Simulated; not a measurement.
# Ca4Au4Bi4, PBE: a self-consistent calculation at fixed positions

Program: an electronic-structure code (development build), plane waves with its own PAW datasets. The cell is strained, with displaced atoms. It was generated, and needn't be a real material.

## Input

Lengths are in Å, energies in eV and positions fractional. Keys for the starting density, mixing and convergence are left out.

```yaml
crystal:
  lattice:
    - [-3.49248, 3.493724, 6.986258]
    - [3.492942, -3.49378, 6.986517]
    - [3.498406, 3.499448, 0.000102]
  atoms:
    - { symbol: Ca, position: [0.005773, 0.007745, 0.017408] }
    - { symbol: Ca, position: [0.993583, 0.494904, 0.521619] }
    - { symbol: Ca, position: [0.496873, 0.997069, 0.513727] }
    - { symbol: Ca, position: [0.505023, 0.513685, 0.018197] }
    - { symbol: Au, position: [0.117523, 0.127117, 0.50238] }
    - { symbol: Au, position: [0.118969, 0.627342, 0.983754] }
    - { symbol: Au, position: [0.623144, 0.128147, 0.975408] }
    - { symbol: Au, position: [0.623712, 0.620584, 0.485816] }
    - { symbol: Bi, position: [0.261653, 0.241667, 0.001887] }
    - { symbol: Bi, position: [0.237279, 0.75349, 0.502106] }
    - { symbol: Bi, position: [0.753408, 0.247928, 0.469849] }
    - { symbol: Bi, position: [0.754924, 0.737086, 0.983022] }
kpoints:
  mp_grid: { grid: [3, 3, 4], shift: [0.5, 0.5, 0.0] }
magnetization:
  spin_polarized: false
scf:
  occupations: { method: fermi_dirac }
  lower_state_search: "off"
hamiltonian:
  pseudopotentials: { kind: paw }
  xc: pbe
basis:
  ecutwfc: 420
```

## Result

- Free energy: -109459.3779 eV per cell, -9121.6148 eV per atom (its zero depends on the PAW datasets)
- Energy extrapolated to zero smearing: -109459.3456 eV per cell
- Valence electrons: 176
- k-points at the start of the run: 19
- Spin: not polarised

Electrons near each atom are the smooth valence density's integral over a sphere (radii in Å: Ca 1.40, Au 1.40, Bi 1.40). The spheres may overlap, only waves up to 11 Å⁻¹ are summed, and the values aren't ionic charges.

| Atom | Electrons |
|---|---|
| Ca 1 | 8.46 |
| Ca 2 | 8.46 |
| Ca 3 | 8.44 |
| Ca 4 | 8.46 |
| Au 5 | 17.89 |
| Au 6 | 17.86 |
| Au 7 | 17.85 |
| Au 8 | 17.89 |
| Bi 9 | 12.86 |
| Bi 10 | 12.86 |
| Bi 11 | 12.87 |
| Bi 12 | 12.87 |

Long-wave Fourier components of the smooth valence density, as the integral over the cell of the density times exp(-iG·r), in electrons:

| h k l | d, Å | Re | Im |
|---|---|---|---|
| 0 1 0 | 8.067 | -0.47 | -0.39 |
| 1 0 0 | 8.067 | 1.59 | 1.05 |
| 1 1 0 | 6.986 | 0.87 | -2.42 |
| 0 0 1 | 4.948 | -0.06 | 1.94 |
| 1 -1 0 | 4.940 | -0.09 | -3.75 |
| 1 0 1 | 4.218 | -0.21 | 0.76 |
| 0 1 -1 | 4.218 | 1.29 | -0.63 |
| 0 1 1 | 4.218 | -2.10 | 1.78 |
| 1 0 -1 | 4.218 | -2.92 | -1.18 |
| 1 2 0 | 4.213 | 0.69 | 0.97 |
| 2 1 0 | 4.213 | 2.80 | 0.08 |
| 1 1 1 | 4.038 | -19.6 | 50.1 |
| 1 1 -1 | 4.038 | -9.91 | 61.9 |
| 0 2 0 | 4.034 | -14.0 | -61.4 |

This state isn't known to be the ground state.
